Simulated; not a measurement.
# HgCo3N, a composed functional: a self-consistent calculation at fixed positions

Program: an electronic-structure code (development build), plane waves with its own PAW datasets. The cell is a known structure type with other elements put in, then strained and with its atoms displaced. It was generated, and needn't be a real material.

## Input

Lengths are in Å, energies in eV and positions fractional. Keys for the starting density, mixing and convergence are left out.

```yaml
crystal:
  lattice:
    - [4.013621, 0.005407, -0.033232]
    - [0.005407, 3.827433, -0.028555]
    - [-0.033232, -0.028555, 3.851468]
  atoms:
    - { symbol: Hg, position: [0.033605, 0.046729, 0.0249] }
    - { symbol: Co, position: [0.997969, 0.471708, 0.442887] }
    - { symbol: Co, position: [0.601038, 0.037103, 0.41661] }
    - { symbol: Co, position: [0.492462, 0.53204, 0.929508] }
    - { symbol: "N", position: [0.524197, 0.543285, 0.4855] }
kpoints:
  mp_grid: { grid: [5, 5, 5], shift: [0.5, 0.5, 0.5] }
magnetization:
  spin_polarized: false
scf:
  occupations: { method: fermi_dirac, width: 0.126 }
  lower_state_search: "off"
hamiltonian:
  pseudopotentials: { kind: paw }
  xc: { exchange: r2scan, correlation: pbesol }
basis:
  ecutwfc: 500
```

## Result

- Free energy: -29632.2853 eV per cell, -5926.4571 eV per atom (its zero depends on the PAW datasets)
- Energy extrapolated to zero smearing: -29632.0985 eV per cell
- Valence electrons: 76
- k-points at the start of the run: 63
- Spin: not polarised

Electrons near each atom are the smooth valence density's integral over a sphere (radii in Å: Hg 1.40, Co 1.39, N 1.02). The spheres may overlap, only waves up to 11 Å⁻¹ are summed, and the values aren't ionic charges.

| Atom | Electrons |
|---|---|
| Hg 1 | 18.97 |
| Co 2 | 17.14 |
| Co 3 | 17.25 |
| Co 4 | 17.24 |
| N 5 | 5.13 |

Long-wave Fourier components of the smooth valence density, as its integral over the cell times exp(-iG·r), in electrons:

| h k l | d, Å | Re | Im |
|---|---|---|---|
| 1 0 0 | 4.013 | -0.48 | 5.39 |
| 0 0 1 | 3.851 | -1.80 | -8.59 |
| 0 1 0 | 3.827 | -3.41 | -6.17 |
| 1 0 -1 | 2.802 | -3.06 | -3.70 |
| 1 1 0 | 2.773 | 5.27 | -1.84 |
| 1 -1 0 | 2.766 | 3.27 | 11.1 |
| 1 0 1 | 2.755 | 4.00 | -15.9 |
| 0 1 -1 | 2.735 | 7.76 | 10.7 |
| 0 1 1 | 2.695 | 0.41 | -5.73 |
| 1 1 -1 | 2.275 | 27.7 | -20.2 |
| 1 -1 -1 | 2.248 | 32.3 | -13.7 |
| 1 -1 1 | 2.246 | 35.6 | 8.88 |
| 1 1 1 | 2.227 | 33.6 | 0.22 |
| 2 0 0 | 2.007 | 31.2 | -11.8 |

This state isn't known to be the ground state.
